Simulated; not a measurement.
# Rb4Cu4O4, PBE +U: a self-consistent calculation at fixed positions

Program: an electronic-structure code (development build), plane waves with its own PAW datasets. The cell matches entry 1527532 of the Crystallography Open Database, at 1.034 times its volume per atom.

## Input

Lengths are in Å, energies in eV and positions fractional. Keys for the starting density, mixing and convergence are left out.

```yaml
crystal:
  lattice:
    - [-4.83305534, 4.83305534, 2.93724388]
    - [4.83305534, -4.83305534, 2.93724388]
    - [4.83305534, 4.83305534, -2.93724388]
  atoms:
    - { symbol: Rb, position: [0.25, 0.43, 0.18] }
    - { symbol: Rb, position: [0.57, 0.75, 0.82] }
    - { symbol: Rb, position: [0.25, 0.07, 0.82] }
    - { symbol: Rb, position: [0.93, 0.75, 0.18] }
    - { symbol: Cu, position: [0.897, 0.1, 0.497] }
    - { symbol: Cu, position: [0.9, 0.397, 0.797] }
    - { symbol: Cu, position: [0.603, 0.4, 0.503] }
    - { symbol: Cu, position: [0.6, 0.103, 0.203] }
    - { symbol: O, position: [0.75, 0.93, 0.18] }
    - { symbol: O, position: [0.07, 0.25, 0.82] }
    - { symbol: O, position: [0.75, 0.57, 0.82] }
    - { symbol: O, position: [0.43, 0.25, 0.18] }
kpoints:
  mp_grid: { grid: [4, 4, 3], shift: [0.0, 0.0, 0.5] }
magnetization:
  spin_polarized: false
scf:
  occupations: { method: fermi_dirac }
hamiltonian:
  pseudopotentials: { kind: paw }
  xc: pbe
  hubbard:
    projectors: all-electron-ortho-atomic
    sites: [{ species: Cu, l: d, u_eff: 5.59 }]
basis:
  ecutwfc: 420
```

## Result

- Free energy: -41833.9322 eV per cell, -3486.1610 eV per atom (its zero depends on the PAW datasets)
- Energy extrapolated to zero smearing: -41833.9320 eV per cell
- Valence electrons: 136
- k-points at the start of the run: 26
- Spin: not polarised

Electrons near each atom are the smooth valence density's integral over a sphere (radii in Å: Rb 1.40, Cu 1.40, O 0.95). The spheres may overlap, only waves up to 11 Å⁻¹ are summed, and the values aren't ionic charges.

| Atom | Electrons |
|---|---|
| Rb 1 | 7.55 |
| Rb 2 | 7.55 |
| Rb 3 | 7.55 |
| Rb 4 | 7.55 |
| Cu 5 | 18.16 |
| Cu 6 | 18.16 |
| Cu 7 | 18.16 |
| Cu 8 | 18.16 |
| O 9 | 5.50 |
| O 10 | 5.50 |
| O 11 | 5.50 |
| O 12 | 5.50 |

Eigenvalues of the Hubbard occupation matrices (for one spin):

- Cu 5 3d: 0.94 1.00 1.00 1.00 1.00
- Cu 6 3d: 0.94 1.00 1.00 1.00 1.00
- Cu 7 3d: 0.94 1.00 1.00 1.00 1.00
- Cu 8 3d: 0.94 1.00 1.00 1.00 1.00

Long-wave Fourier components of the smooth valence density, as the integral over the cell of the density times exp(-iG·r), in electrons:

| h k l | d, Å | Re | Im |
|---|---|---|---|
| 0 0 1 | 6.835 | -2.53 | 0.00 |
| 1 -1 0 | 6.835 | -2.53 | 0.00 |
| 1 0 0 | 5.020 | 0.00 | 39.7 |
| 1 0 -1 | 5.020 | 0.00 | -39.7 |
| 0 1 0 | 5.020 | 0.00 | -39.7 |
| 0 1 -1 | 5.020 | 0.00 | 39.7 |
| 1 -1 1 | 4.833 | -11.1 | 0.00 |
| 1 -1 -1 | 4.833 | -11.1 | 0.00 |
| 1 0 1 | 3.482 | 0.00 | 9.98 |
| 0 1 1 | 3.482 | 0.00 | -11.2 |
| 0 1 -2 | 3.482 | 0.00 | 9.98 |
| 1 0 -2 | 3.482 | 0.00 | -11.2 |
| 1 -2 1 | 3.482 | 0.00 | -11.2 |
| 2 -1 0 | 3.482 | 0.00 | 11.2 |

This state isn't known to be the ground state.
